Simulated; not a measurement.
# Bi2Li3Cl8S2, a composed functional: a self-consistent calculation at fixed positions

Program: an electronic-structure code (development build), plane waves with its own PAW datasets. The cell is a known structure type with other elements put in, at an estimated volume. It was generated, and needn't be a real material.

## Input

Lengths are in Å, energies in eV and positions fractional. Keys for the starting density, mixing and convergence are left out.

```yaml
crystal:
  lattice:
    - [0.0, 7.180276, 0.0]
    - [6.290942, -3.590138, 0.0]
    - [4.03809, 0.0, -8.04984]
  atoms:
    - { symbol: Bi, position: [0.12713, 0.25426, 0.57378] }
    - { symbol: Bi, position: [0.87287, 0.74574, 0.42622] }
    - { symbol: Li, position: [0.5, 0.5, 0.0] }
    - { symbol: Li, position: [0.0, 0.5, 0.0] }
    - { symbol: Li, position: [0.5, 0.0, 0.0] }
    - { symbol: Cl, position: [0.7562, 0.0, 0.5] }
    - { symbol: Cl, position: [0.2438, 0.0, 0.5] }
    - { symbol: Cl, position: [0.45995, 0.3861, 0.71297] }
    - { symbol: Cl, position: [0.07385, 0.6139, 0.28703] }
    - { symbol: Cl, position: [0.54005, 0.6139, 0.28703] }
    - { symbol: Cl, position: [0.92615, 0.3861, 0.71297] }
    - { symbol: Cl, position: [0.95081, 0.90162, 0.8506] }
    - { symbol: Cl, position: [0.04919, 0.09838, 0.1494] }
    - { symbol: S, position: [0.62487, 0.24974, 0.1249] }
    - { symbol: S, position: [0.37513, 0.75026, 0.8751] }
kpoints:
  mp_grid: { grid: [3, 3, 3], shift: [0.0, 0.0, 0.0] }
magnetization:
  spin_polarized: false
scf:
  occupations: { method: fermi_dirac, width: 0.0337 }
  lower_state_search: "off"
hamiltonian:
  pseudopotentials: { kind: paw }
  xc: { exchange: { slater: 0.24, pbe: 0.76 }, correlation: pbesol }
basis:
  ecutwfc: 420
```

## Result

- Free energy: -35593.7147 eV per cell, -2372.9143 eV per atom (its zero depends on the PAW datasets)
- Energy extrapolated to zero smearing: -35593.6663 eV per cell
- Valence electrons: 107
- k-points at the start of the run: 10
- Spin: not polarised

Electrons near each atom are the smooth valence density's integral over a sphere (radii in Å: Bi 1.40, Li 1.40, Cl 1.28, S 1.32). The spheres may overlap, only waves up to 11 Å⁻¹ are summed, and the values aren't ionic charges.

| Atom | Electrons |
|---|---|
| Bi 1 | 12.68 |
| Bi 2 | 12.68 |
| Li 3 | 2.73 |
| Li 4 | 2.73 |
| Li 5 | 2.71 |
| Cl 6 | 6.18 |
| Cl 7 | 6.18 |
| Cl 8 | 6.18 |
| Cl 9 | 6.18 |
| Cl 10 | 6.18 |
| Cl 11 | 6.18 |
| Cl 12 | 6.18 |
| Cl 13 | 6.18 |
| S 14 | 5.05 |
| S 15 | 5.05 |

Long-wave Fourier components of the smooth valence density, as its integral over the cell times exp(-iG·r), in electrons:

| h k l | d, Å | Re | Im |
|---|---|---|---|
| 0 0 1 | 8.050 | -19.3 | 0.00 |
| 0 1 1 | 6.058 | 9.75 | 0.00 |
| 1 0 0 | 6.052 | 18.5 | 0.00 |
| 1 -1 0 | 6.052 | 18.5 | 0.00 |
| 0 1 0 | 5.623 | 0.51 | 0.00 |
| 1 0 1 | 5.519 | -8.35 | 0.00 |
| 1 -1 -1 | 5.519 | -8.35 | 0.00 |
| 1 0 -1 | 4.359 | -20.3 | 0.00 |
| 1 -1 1 | 4.359 | -20.3 | 0.00 |
| 0 1 2 | 4.314 | -17.6 | 0.00 |
| 0 0 2 | 4.025 | 7.72 | 0.00 |
| 0 1 -1 | 3.867 | -14.0 | 0.00 |
| 1 0 2 | 3.801 | -3.31 | 0.00 |
| 1 -1 -2 | 3.801 | -3.31 | 0.00 |

This state isn't known to be the ground state.
